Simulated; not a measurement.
# La3In, a composed functional: a self-consistent calculation at fixed positions

Program: an electronic-structure code (development build), plane waves with its own PAW datasets. The cell matches entry 1538828 of the Crystallography Open Database, at 1.029 times its volume per atom.

## Input

Lengths are in Å, energies in eV and positions fractional. Keys for the starting density, mixing and convergence are left out.

```yaml
crystal:
  lattice:
    - [5.13383578, 0.0, 0.0]
    - [0.0, 5.13383578, 0.0]
    - [0.0, 0.0, 5.13383578]
  atoms:
    - { symbol: La, position: [0.0, 0.5, 0.5] }
    - { symbol: La, position: [0.5, 0.0, 0.5] }
    - { symbol: La, position: [0.5, 0.5, 0.0] }
    - { symbol: In, position: [0.0, 0.0, 0.0] }
kpoints:
  mp_grid: { grid: [4, 4, 4], shift: [0.0, 0.0, 0.0] }
magnetization:
  spin_polarized: false
scf:
  occupations: { method: fermi_dirac }
  lower_state_search: "off"
hamiltonian:
  pseudopotentials: { kind: paw }
  xc: { exchange: { b88: 0.18, rpw86: 0.82 }, correlation: pbe }
basis:
  ecutwfc: 420
```

## Result

- Free energy: -24545.3180 eV per cell, -6136.3295 eV per atom (its zero depends on the PAW datasets)
- Energy extrapolated to zero smearing: -24545.2084 eV per cell
- Valence electrons: 46
- k-points at the start of the run: 10
- Spin: not polarised

Electrons near each atom are the smooth valence density's integral over a sphere (radii in Å: La 1.40, In 1.40). The spheres may overlap, only waves up to 11 Å⁻¹ are summed, and the values aren't ionic charges.

| Atom | Electrons |
|---|---|
| La 1 | 8.27 |
| La 2 | 8.27 |
| La 3 | 8.27 |
| In 4 | 11.47 |

Long-wave Fourier components of the smooth valence density, as its integral over the cell times exp(-iG·r), in electrons:

| h k l | d, Å | Re | Im |
|---|---|---|---|
| 0 0 1 | 5.134 | 3.14 | 0.00 |
| 0 1 0 | 5.134 | 3.14 | 0.00 |
| 1 0 0 | 5.134 | 3.14 | 0.00 |
| 0 1 1 | 3.630 | 3.59 | 0.00 |
| 0 1 -1 | 3.630 | 3.59 | 0.00 |
| 1 0 1 | 3.630 | 3.59 | 0.00 |
| 1 0 -1 | 3.630 | 3.59 | 0.00 |
| 1 1 0 | 3.630 | 3.59 | 0.00 |
| 1 -1 0 | 3.630 | 3.59 | 0.00 |
| 1 1 1 | 2.964 | 19.0 | 0.00 |
| 1 1 -1 | 2.964 | 19.0 | 0.00 |
| 1 -1 1 | 2.964 | 19.0 | 0.00 |
| 1 -1 -1 | 2.964 | 19.0 | 0.00 |
| 0 0 2 | 2.567 | 15.2 | 0.00 |

This state isn't known to be the ground state.
